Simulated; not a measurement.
# HCs2Cl6, PBE: a self-consistent calculation at fixed positions

Program: an electronic-structure code (development build), plane waves with its own PAW datasets. The cell is a known structure type with other elements put in, at an estimated volume. It was generated, and needn't be a real material.

## Input

Lengths are in Å, energies in eV and positions fractional. Keys for the starting density, mixing and convergence are left out.

```yaml
crystal:
  lattice:
    - [0.0, 4.949242, 4.949242]
    - [4.949242, 0.0, 4.949242]
    - [4.949242, 4.949242, 0.0]
  atoms:
    - { symbol: H, position: [0.0, 0.0, 0.0] }
    - { symbol: Cs, position: [0.25, 0.25, 0.25] }
    - { symbol: Cs, position: [0.75, 0.75, 0.75] }
    - { symbol: Cl, position: [0.237, 0.763, 0.763] }
    - { symbol: Cl, position: [0.763, 0.237, 0.763] }
    - { symbol: Cl, position: [0.763, 0.237, 0.237] }
    - { symbol: Cl, position: [0.237, 0.763, 0.237] }
    - { symbol: Cl, position: [0.763, 0.763, 0.237] }
    - { symbol: Cl, position: [0.237, 0.237, 0.763] }
kpoints:
  mp_grid: { grid: [3, 3, 3], shift: [0.0, 0.0, 0.0] }
magnetization:
  spin_polarized: false
scf:
  occupations: { method: gaussian, width: 0.0139 }
  lower_state_search: "off"
hamiltonian:
  pseudopotentials: { kind: paw }
  xc: pbe
basis:
  ecutwfc: 420
```

## Result

- Free energy: -17838.2563 eV per cell, -1982.0285 eV per atom (its zero depends on the PAW datasets)
- Energy extrapolated to zero smearing: -17838.2541 eV per cell
- Valence electrons: 61
- k-points at the start of the run: 4
- Spin: not polarised

Electrons near each atom are the smooth valence density's integral over a sphere (radii in Å: H 0.66, Cs 1.40, Cl 1.28). The spheres may overlap, only waves up to 11 Å⁻¹ are summed, and the values aren't ionic charges.

| Atom | Electrons |
|---|---|
| H 1 | 0.32 |
| Cs 2 | 6.70 |
| Cs 3 | 6.70 |
| Cl 4 | 6.00 |
| Cl 5 | 6.00 |
| Cl 6 | 6.00 |
| Cl 7 | 6.00 |
| Cl 8 | 6.00 |
| Cl 9 | 6.00 |

Long-wave Fourier components of the smooth valence density, as its integral over the cell times exp(-iG·r), in electrons:

| h k l | d, Å | Re | Im |
|---|---|---|---|
| 0 0 1 | 5.715 | 3.58 | 0.00 |
| 0 1 0 | 5.715 | 3.58 | 0.00 |
| 1 0 0 | 5.715 | 3.58 | 0.00 |
| 1 1 1 | 5.715 | 3.58 | 0.00 |
| 0 1 1 | 4.949 | 0.20 | 0.00 |
| 1 0 1 | 4.949 | 0.20 | 0.00 |
| 1 1 0 | 4.949 | 0.20 | 0.00 |
| 1 1 2 | 3.500 | 0.19 | 0.00 |
| 1 2 1 | 3.500 | 0.19 | 0.00 |
| 1 -1 0 | 3.500 | 0.19 | 0.00 |
| 2 1 1 | 3.500 | 0.19 | 0.00 |
| 0 1 -1 | 3.500 | 0.19 | 0.00 |
| 1 0 -1 | 3.500 | 0.19 | 0.00 |
| 0 1 2 | 2.985 | -0.13 | 0.00 |

This state isn't known to be the ground state.
